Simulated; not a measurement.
# C4Hf4Ti2O2Br2, r2SCAN: a self-consistent calculation at fixed positions

Program: an electronic-structure code (development build), plane waves with its own PAW datasets. The cell is a stack of two films. It was generated, and needn't be a real material.

## Input

Lengths are in Å, energies in eV and positions fractional. Keys for the starting density, mixing and convergence are left out.

```yaml
crystal:
  lattice:
    - [3.583407, 0.009662, -0.059724]
    - [0.009253, 3.4246, 0.000545]
    - [-0.315933, 0.003011, 19.280225]
  atoms:
    - { symbol: C, position: [0.875186, 0.123703, 0.061701] }
    - { symbol: C, position: [0.355839, 0.650624, 0.170997] }
    - { symbol: C, position: [0.851514, 0.14231, 0.283164] }
    - { symbol: C, position: [0.365022, 0.630403, 0.393469] }
    - { symbol: Hf, position: [0.358066, 0.685068, 0.049594] }
    - { symbol: Hf, position: [0.826855, 0.105757, 0.166115] }
    - { symbol: Hf, position: [0.342938, 0.598075, 0.284665] }
    - { symbol: Hf, position: [0.865823, 0.125869, 0.389018] }
    - { symbol: Ti, position: [0.466825, 0.946726, 0.786914] }
    - { symbol: Ti, position: [0.048903, 0.509241, 0.674616] }
    - { symbol: O, position: [0.510826, 0.495724, 0.698828] }
    - { symbol: O, position: [0.000976, 0.967266, 0.750657] }
    - { symbol: Br, position: [0.520471, 0.46233, 0.895321] }
    - { symbol: Br, position: [0.010664, 0.982705, 0.563544] }
kpoints:
  mp_grid: { grid: [5, 5, 1], shift: [0.5, 0.5, 0.0] }
magnetization:
  spin_polarized: false
scf:
  occupations: { method: fermi_dirac, width: 0.1068 }
  lower_state_search: "off"
hamiltonian:
  pseudopotentials: { kind: paw }
  xc: r2scan
basis:
  ecutwfc: 500
```

## Result

- Free energy: -75681.4297 eV per cell, -5405.8164 eV per atom (its zero depends on the PAW datasets)
- Energy extrapolated to zero smearing: -75681.3231 eV per cell
- Valence electrons: 170
- k-points at the start of the run: 13
- Spin: not polarised

Electrons near each atom are the smooth valence density's integral over a sphere (radii in Å: C 1.06, Hf 1.40, Ti 1.40, O 0.95, Br 1.40). The spheres may overlap, only waves up to 11 Å⁻¹ are summed, and the values aren't ionic charges.

| Atom | Electrons |
|---|---|
| C 1 | 3.82 |
| C 2 | 3.82 |
| C 3 | 3.97 |
| C 4 | 3.73 |
| Hf 5 | 23.84 |
| Hf 6 | 24.24 |
| Hf 7 | 24.23 |
| Hf 8 | 24.08 |
| Ti 9 | 11.29 |
| Ti 10 | 11.64 |
| O 11 | 5.86 |
| O 12 | 5.82 |
| Br 13 | 6.13 |
| Br 14 | 6.09 |

Long-wave Fourier components of the smooth valence density, as its integral over the cell times exp(-iG·r), in electrons:

| h k l | d, Å | Re | Im |
|---|---|---|---|
| 0 0 1 | 19.272 | 8.31 | -42.5 |
| 0 0 2 | 9.636 | -33.2 | -7.72 |
| 0 0 3 | 6.424 | 21.6 | -31.8 |
| 0 0 4 | 4.818 | -7.70 | -8.55 |
| 0 0 5 | 3.854 | 6.55 | -0.84 |
| 1 0 0 | 3.582 | -1.09 | -3.33 |
| 1 0 -1 | 3.543 | -28.9 | -6.72 |
| 1 0 1 | 3.501 | -15.2 | -12.6 |
| 0 1 0 | 3.425 | 5.04 | 6.78 |
| 1 0 -2 | 3.394 | 3.41 | 5.68 |
| 0 1 1 | 3.372 | -8.87 | 11.6 |
| 0 1 -1 | 3.372 | 2.59 | 19.9 |
| 1 0 2 | 3.322 | -0.93 | -6.82 |
| 0 1 2 | 3.227 | 9.60 | 7.49 |

This state isn't known to be the ground state.
